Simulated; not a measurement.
# Ge2Zn2P4Br, LDA with spin-orbit coupling: a self-consistent calculation at fixed positions

Program: an electronic-structure code (development build), plane waves with its own PAW datasets. The cell is a crystal's, with a point defect. It was generated, and needn't be a real material.

## Input

Lengths are in Å, energies in eV and positions fractional. Keys for the starting density, mixing and convergence are left out.

```yaml
crystal:
  lattice:
    - [-0.00115, 5.939965, 0.000363]
    - [5.935934, -0.00115, 0.013031]
    - [2.954552, 2.96905, -5.857046]
  atoms:
    - { symbol: Ge, position: [0.497932, 0.501889, 0.014962] }
    - { symbol: Ge, position: [0.268864, 0.748801, 0.475014] }
    - { symbol: Zn, position: [0.021114, 0.998381, 0.986783] }
    - { symbol: Zn, position: [0.766755, 0.297645, 0.488446] }
    - { symbol: P, position: [0.371838, 0.391106, 0.764532] }
    - { symbol: P, position: [0.584824, 0.123256, 0.257827] }
    - { symbol: P, position: [0.918689, 0.867421, 0.753418] }
    - { symbol: P, position: [0.163301, 0.629712, 0.223591] }
    - { symbol: Br, position: [0.004045, 0.557879, 0.978772] }
kpoints:
  mp_grid: { grid: [4, 4, 3], shift: [0.5, 0.5, 0.5] }
magnetization:
  noncollinear: true
  spin_orbit: true
scf:
  occupations: { method: cold, width: 0.0322 }
hamiltonian:
  pseudopotentials: { kind: paw_fr }
  xc: lda
total_charge: 2
basis:
  ecutwfc: 420
```

## Result

- Free energy: -20529.5753 eV per cell, -2281.0639 eV per atom (its zero depends on the PAW datasets)
- Energy extrapolated to zero smearing: -20529.5754 eV per cell
- Valence electrons: 77
- k-points at the start of the run: 24
- Spin: spinor wavefunctions, with every site's spin moment under 0.01 μB

Electrons near each atom are the smooth valence density's integral over a sphere (radii in Å: Ge 1.40, Zn 1.40, P 1.39, Br 1.40). The spheres may overlap, only waves up to 11 Å⁻¹ are summed, and the values aren't ionic charges.

| Atom | Electrons |
|---|---|
| Ge 1 | 12.87 |
| Ge 2 | 12.79 |
| Zn 3 | 11.13 |
| Zn 4 | 10.89 |
| P 5 | 4.22 |
| P 6 | 4.17 |
| P 7 | 4.49 |
| P 8 | 4.45 |
| Br 9 | 6.34 |

Long-wave Fourier components of the smooth valence density, as its integral over the cell times exp(-iG·r), in electrons:

| h k l | d, Å | Re | Im |
|---|---|---|---|
| 0 0 1 | 5.864 | 6.29 | -2.28 |
| 0 1 0 | 5.306 | -9.79 | 4.59 |
| 1 0 0 | 5.299 | 2.41 | -5.33 |
| 1 0 1 | 5.299 | 2.63 | 3.69 |
| 0 1 1 | 5.287 | -3.23 | 1.54 |
| 1 -1 0 | 4.200 | -3.95 | -3.68 |
| 1 1 1 | 4.198 | -3.41 | 3.81 |
| 1 -1 1 | 3.419 | 35.4 | 8.63 |
| 1 1 0 | 3.418 | 35.1 | 4.12 |
| 1 -1 -1 | 3.409 | 33.9 | -11.6 |
| 1 1 2 | 3.408 | 33.7 | -9.88 |
| 0 1 -1 | 3.271 | -2.44 | -1.16 |
| 1 0 -1 | 3.266 | 3.24 | -3.88 |
| 1 0 2 | 3.265 | 3.37 | 2.14 |

This state isn't known to be the ground state.
